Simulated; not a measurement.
# Ge4Cu2Fe4, PBE with spin-orbit coupling: a self-consistent calculation at fixed positions

Program: an electronic-structure code (development build), plane waves with its own PAW datasets. The cell is strained, with displaced atoms. It was generated, and needn't be a real material.

## Input

Lengths are in Å, energies in eV and positions fractional. Keys for the starting density, mixing and convergence are left out.

```yaml
crystal:
  lattice:
    - [4.837528, -0.007248, 0.003711]
    - [-0.00578, 3.860049, 0.002871]
    - [0.005052, 0.004901, 6.582402]
  atoms:
    - { symbol: Ge, position: [0.245419, 0.531643, 0.788496] }
    - { symbol: Ge, position: [0.735015, 0.523157, 0.210635] }
    - { symbol: Cu, position: [0.957253, 0.018664, 0.024846] }
    - { symbol: Cu, position: [0.474946, 0.986517, 0.993503] }
    - { symbol: Fe, position: [0.239699, 0.520647, 0.148363] }
    - { symbol: Fe, position: [0.762126, 0.529635, 0.856174] }
    - { symbol: Fe, position: [0.971515, 0.545896, 0.510191] }
    - { symbol: Fe, position: [0.507679, 0.473059, 0.486662] }
    - { symbol: Ge, position: [0.250617, 0.010361, 0.388619] }
    - { symbol: Ge, position: [0.766477, 0.998171, 0.609788] }
kpoints:
  mp_grid: { grid: [4, 5, 3], shift: [0.0, 0.0, 0.5] }
magnetization:
  noncollinear: true
  spin_orbit: true
scf:
  occupations: { method: fermi_dirac }
hamiltonian:
  pseudopotentials: { kind: paw_fr }
  xc: pbe
basis:
  ecutwfc: 420
```

## Result

- Free energy: -48353.3771 eV per cell, -4835.3377 eV per atom (its zero depends on the PAW datasets)
- Energy extrapolated to zero smearing: -48353.2320 eV per cell
- Valence electrons: 158
- k-points at the start of the run: 31
- Spin: spinor wavefunctions, with every site's spin moment under 0.01 μB

Electrons near each atom are the smooth valence density's integral over a sphere (radii in Å: Ge 1.40, Cu 1.40, Fe 1.40). The spheres may overlap, only waves up to 11 Å⁻¹ are summed, and the values aren't ionic charges.

| Atom | Electrons |
|---|---|
| Ge 1 | 13.42 |
| Ge 2 | 13.71 |
| Cu 3 | 19.03 |
| Cu 4 | 19.01 |
| Fe 5 | 16.28 |
| Fe 6 | 16.27 |
| Fe 7 | 16.78 |
| Fe 8 | 16.71 |
| Ge 9 | 13.35 |
| Ge 10 | 13.53 |

Long-wave Fourier components of the smooth valence density, as its integral over the cell times exp(-iG·r), in electrons:

| h k l | d, Å | Re | Im |
|---|---|---|---|
| 0 0 1 | 6.582 | 10.5 | -2.68 |
| 1 0 0 | 4.838 | 1.77 | 4.90 |
| 1 0 1 | 3.901 | -13.0 | 0.10 |
| 1 0 -1 | 3.895 | 12.5 | -1.99 |
| 0 1 0 | 3.860 | -18.8 | 8.25 |
| 0 1 1 | 3.332 | 16.3 | 0.56 |
| 0 1 -1 | 3.328 | 20.8 | 2.88 |
| 0 0 2 | 3.291 | 32.9 | -2.82 |
| 1 -1 0 | 3.022 | 0.80 | -3.54 |
| 1 1 0 | 3.013 | -0.66 | 1.65 |
| 1 -1 -1 | 2.746 | 7.23 | 16.4 |
| 1 -1 1 | 2.746 | -14.8 | 5.85 |
| 1 1 1 | 2.742 | -13.0 | -8.22 |
| 1 1 -1 | 2.737 | 10.8 | 0.26 |

A later search on this cell and these settings reached a state 5.0 meV per atom lower, so the state above isn't the ground state.
